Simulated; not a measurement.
# Ta3Ge6, PBE: a self-consistent calculation at fixed positions

Program: an electronic-structure code (development build), plane waves with its own PAW datasets. The cell is strained, with displaced atoms. It was generated, and needn't be a real material.

## Input

Lengths are in Å, energies in eV and positions fractional. Keys for the starting density, mixing and convergence are left out.

```yaml
crystal:
  lattice:
    - [2.544823, 4.297915, 0.02879]
    - [-2.398652, 4.213523, 0.046611]
    - [-0.027498, 0.06717, 7.54364]
  atoms:
    - { symbol: Ta, position: [0.4076, 0.53182, 0.544007] }
    - { symbol: Ta, position: [0.438233, 0.064127, 0.814553] }
    - { symbol: Ta, position: [0.015131, 0.540828, 0.149912] }
    - { symbol: Ge, position: [0.191032, 0.090552, 0.550342] }
    - { symbol: Ge, position: [0.838879, 0.340017, 0.847947] }
    - { symbol: Ge, position: [0.637368, 0.229329, 0.161648] }
    - { symbol: Ge, position: [0.76319, 0.886185, 0.467273] }
    - { symbol: Ge, position: [0.22529, 0.646573, 0.840153] }
    - { symbol: Ge, position: [0.327487, 0.838635, 0.161749] }
kpoints:
  mp_grid: { grid: [4, 4, 3], shift: [0.0, 0.5, 0.0] }
magnetization:
  spin_polarized: false
scf:
  occupations: { method: fermi_dirac }
  lower_state_search: "off"
hamiltonian:
  pseudopotentials: { kind: paw }
  xc: pbe
basis:
  ecutwfc: 420
```

## Result

- Free energy: -55563.8061 eV per cell, -6173.7562 eV per atom (its zero depends on the PAW datasets)
- Energy extrapolated to zero smearing: -55563.7363 eV per cell
- Valence electrons: 123
- k-points at the start of the run: 24
- Spin: not polarised

Electrons near each atom are the smooth valence density's integral over a sphere (radii in Å: Ta 1.40, Ge 1.40). The spheres may overlap, only waves up to 11 Å⁻¹ are summed, and the values aren't ionic charges.

| Atom | Electrons |
|---|---|
| Ta 1 | 11.33 |
| Ta 2 | 11.41 |
| Ta 3 | 11.12 |
| Ge 4 | 13.45 |
| Ge 5 | 13.09 |
| Ge 6 | 13.06 |
| Ge 7 | 13.00 |
| Ge 8 | 13.49 |
| Ge 9 | 13.03 |

Long-wave Fourier components of the smooth valence density, as its integral over the cell times exp(-iG·r), in electrons:

| h k l | d, Å | Re | Im |
|---|---|---|---|
| 0 0 1 | 7.543 | 3.32 | 5.32 |
| 1 0 0 | 4.338 | -6.79 | -11.8 |
| 1 1 0 | 4.253 | 8.04 | 1.23 |
| 0 1 0 | 4.210 | 3.44 | -0.31 |
| 0 0 2 | 3.771 | -0.41 | -7.75 |
| 1 0 1 | 3.764 | 11.0 | 2.46 |
| 1 0 -1 | 3.756 | -7.64 | -1.32 |
| 1 1 1 | 3.734 | 13.3 | -1.06 |
| 0 1 1 | 3.701 | -7.41 | -8.55 |
| 1 1 -1 | 3.677 | 0.02 | -2.51 |
| 0 1 -1 | 3.652 | -19.9 | -0.32 |
| 1 0 2 | 2.849 | -6.17 | 8.84 |
| 1 1 2 | 2.847 | -9.12 | -2.05 |
| 1 0 -2 | 2.843 | 13.4 | -4.21 |

This state isn't known to be the ground state.
